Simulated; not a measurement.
# Eu3PbOCd2V6, r2SCAN: a self-consistent calculation at fixed positions

Program: an electronic-structure code (development build), plane waves with its own PAW datasets. The cell is a stack of two films. It was generated, and needn't be a real material.

## Input

Lengths are in Å, energies in eV and positions fractional. Keys for the starting density, mixing and convergence are left out.

```yaml
crystal:
  lattice:
    - [5.003065, -0.013375, -0.077539]
    - [-0.013375, 5.118029, 0.1317]
    - [-0.234246, 0.397868, 16.123289]
  atoms:
    - { symbol: Eu, position: [0.345412, 0.113769, 0.258333] }
    - { symbol: Eu, position: [0.836652, 0.609771, 0.261021] }
    - { symbol: Eu, position: [0.842164, 0.090853, 0.087265] }
    - { symbol: Pb, position: [0.340636, 0.594636, 0.088343] }
    - { symbol: O, position: [0.852085, 0.095084, 0.25952] }
    - { symbol: Cd, position: [0.989725, 0.60018, 0.598873] }
    - { symbol: Cd, position: [0.988989, 0.602719, 0.910831] }
    - { symbol: V, position: [0.986598, 0.10231, 0.440337] }
    - { symbol: V, position: [0.975887, 0.099503, 0.757335] }
    - { symbol: V, position: [0.477696, 0.106736, 0.601591] }
    - { symbol: V, position: [0.485152, 0.106043, 0.915182] }
    - { symbol: V, position: [0.447557, 0.604251, 0.440508] }
    - { symbol: V, position: [0.479685, 0.590911, 0.760409] }
kpoints:
  mp_grid: { grid: [4, 4, 2], shift: [0.0, 0.0, 0.5] }
magnetization:
  spin_polarized: false
scf:
  occupations: { method: fermi_dirac }
  lower_state_search: standard
hamiltonian:
  pseudopotentials: { kind: paw }
  xc: r2scan
basis:
  ecutwfc: 500
```

## Result

- Free energy: -72827.8119 eV per cell, -5602.1394 eV per atom (its zero depends on the PAW datasets)
- Energy extrapolated to zero smearing: -72827.1782 eV per cell
- Valence electrons: 189
- k-points at the start of the run: 16
- Spin: not polarised

Electrons near each atom are the smooth valence density's integral over a sphere (radii in Å: Eu 1.40, Pb 1.40, O 0.95, Cd 1.40, V 1.40). The spheres may overlap, only waves up to 11 Å⁻¹ are summed, and the values aren't ionic charges.

| Atom | Electrons |
|---|---|
| Eu 1 | 14.67 |
| Eu 2 | 14.66 |
| Eu 3 | 14.64 |
| Pb 4 | 12.03 |
| O 5 | 5.60 |
| Cd 6 | 18.50 |
| Cd 7 | 18.53 |
| V 8 | 11.39 |
| V 9 | 11.35 |
| V 10 | 11.35 |
| V 11 | 11.42 |
| V 12 | 11.39 |
| V 13 | 11.36 |

Long-wave Fourier components of the smooth valence density, as its integral over the cell times exp(-iG·r), in electrons:

| h k l | d, Å | Re | Im |
|---|---|---|---|
| 0 0 1 | 16.102 | 2.43 | -2.65 |
| 0 0 2 | 8.051 | -6.27 | -3.30 |
| 0 0 3 | 5.367 | -2.82 | 21.1 |
| 0 1 0 | 5.113 | -4.49 | 2.26 |
| 1 0 0 | 5.001 | 17.1 | 4.03 |
| 0 1 1 | 4.946 | -5.51 | -12.2 |
| 1 0 -1 | 4.817 | -4.39 | 0.41 |
| 0 1 -1 | 4.804 | 8.73 | 10.8 |
| 1 0 1 | 4.736 | 4.54 | 7.65 |
| 0 1 2 | 4.418 | -7.83 | 4.02 |
| 1 0 -2 | 4.306 | 1.21 | -4.97 |
| 0 1 -2 | 4.221 | -5.30 | 7.37 |
| 1 0 2 | 4.193 | 4.82 | -6.20 |
| 0 0 4 | 4.026 | -0.01 | -3.46 |

This state isn't known to be the ground state.
